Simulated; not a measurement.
# LiRb2F6Ga, PBE: a self-consistent calculation at fixed positions

Program: an electronic-structure code (development build), plane waves with its own PAW datasets. The cell is a known structure type with other elements put in, at an estimated volume. It was generated, and needn't be a real material.

## Input

Lengths are in Å, energies in eV and positions fractional. Keys for the starting density, mixing and convergence are left out.

```yaml
crystal:
  lattice:
    - [3.121885, 5.407261, 0.0]
    - [-3.121885, 5.407261, 0.0]
    - [0.0, 0.0, 5.081744]
  atoms:
    - { symbol: Li, position: [0.0, 0.0, 0.5] }
    - { symbol: Rb, position: [0.3333, 0.3333, 0.2699] }
    - { symbol: Rb, position: [0.6666, 0.6667, 0.7301] }
    - { symbol: F, position: [0.1388, 0.1392, 0.7618] }
    - { symbol: F, position: [0.722, 0.1388, 0.7618] }
    - { symbol: F, position: [0.1392, 0.722, 0.7618] }
    - { symbol: F, position: [0.278, 0.8608, 0.2382] }
    - { symbol: F, position: [0.8608, 0.8612, 0.2382] }
    - { symbol: F, position: [0.8612, 0.278, 0.2382] }
    - { symbol: Ga, position: [0.0, 0.0, 0.0] }
kpoints:
  mp_grid: { grid: [4, 4, 4], shift: [0.0, 0.0, 0.0] }
magnetization:
  spin_polarized: false
scf:
  occupations: { method: cold, width: 0.0106 }
  lower_state_search: "off"
hamiltonian:
  pseudopotentials: { kind: paw }
  xc: pbe
basis:
  ecutwfc: 420
```

## Result

- Free energy: -15383.9351 eV per cell, -1538.3935 eV per atom (its zero depends on the PAW datasets)
- Energy extrapolated to zero smearing: -15383.9351 eV per cell
- Valence electrons: 76
- k-points at the start of the run: 24
- Spin: not polarised

Electrons near each atom are the smooth valence density's integral over a sphere (radii in Å: Li 1.40, Rb 1.40, F 0.96, Ga 1.40). The spheres may overlap, only waves up to 11 Å⁻¹ are summed, and the values aren't ionic charges.

| Atom | Electrons |
|---|---|
| Li 1 | 3.72 |
| Rb 2 | 7.42 |
| Rb 3 | 7.42 |
| F 4 | 6.71 |
| F 5 | 6.71 |
| F 6 | 6.71 |
| F 7 | 6.71 |
| F 8 | 6.71 |
| F 9 | 6.71 |
| Ga 10 | 13.03 |

Long-wave Fourier components of the smooth valence density, as the integral over the cell of the density times exp(-iG·r), in electrons:

| h k l | d, Å | Re | Im |
|---|---|---|---|
| 0 1 0 | 5.407 | 21.4 | 0.00 |
| 1 1 0 | 5.407 | 21.4 | 0.00 |
| 1 0 0 | 5.407 | 21.4 | 0.00 |
| 0 0 1 | 5.082 | 9.85 | 0.00 |
| 0 1 1 | 3.703 | 7.00 | 0.00 |
| 0 1 -1 | 3.703 | 11.7 | 0.00 |
| 1 1 1 | 3.703 | 11.7 | 0.00 |
| 1 1 -1 | 3.703 | 7.01 | 0.00 |
| 1 0 1 | 3.703 | 7.01 | 0.00 |
| 1 0 -1 | 3.703 | 11.7 | 0.00 |
| 1 2 0 | 3.122 | 11.5 | 0.06 |
| 1 -1 0 | 3.122 | 11.5 | 0.06 |
| 2 1 0 | 3.122 | 11.5 | -0.05 |
| 0 2 0 | 2.704 | -6.76 | 0.00 |

This state isn't known to be the ground state.
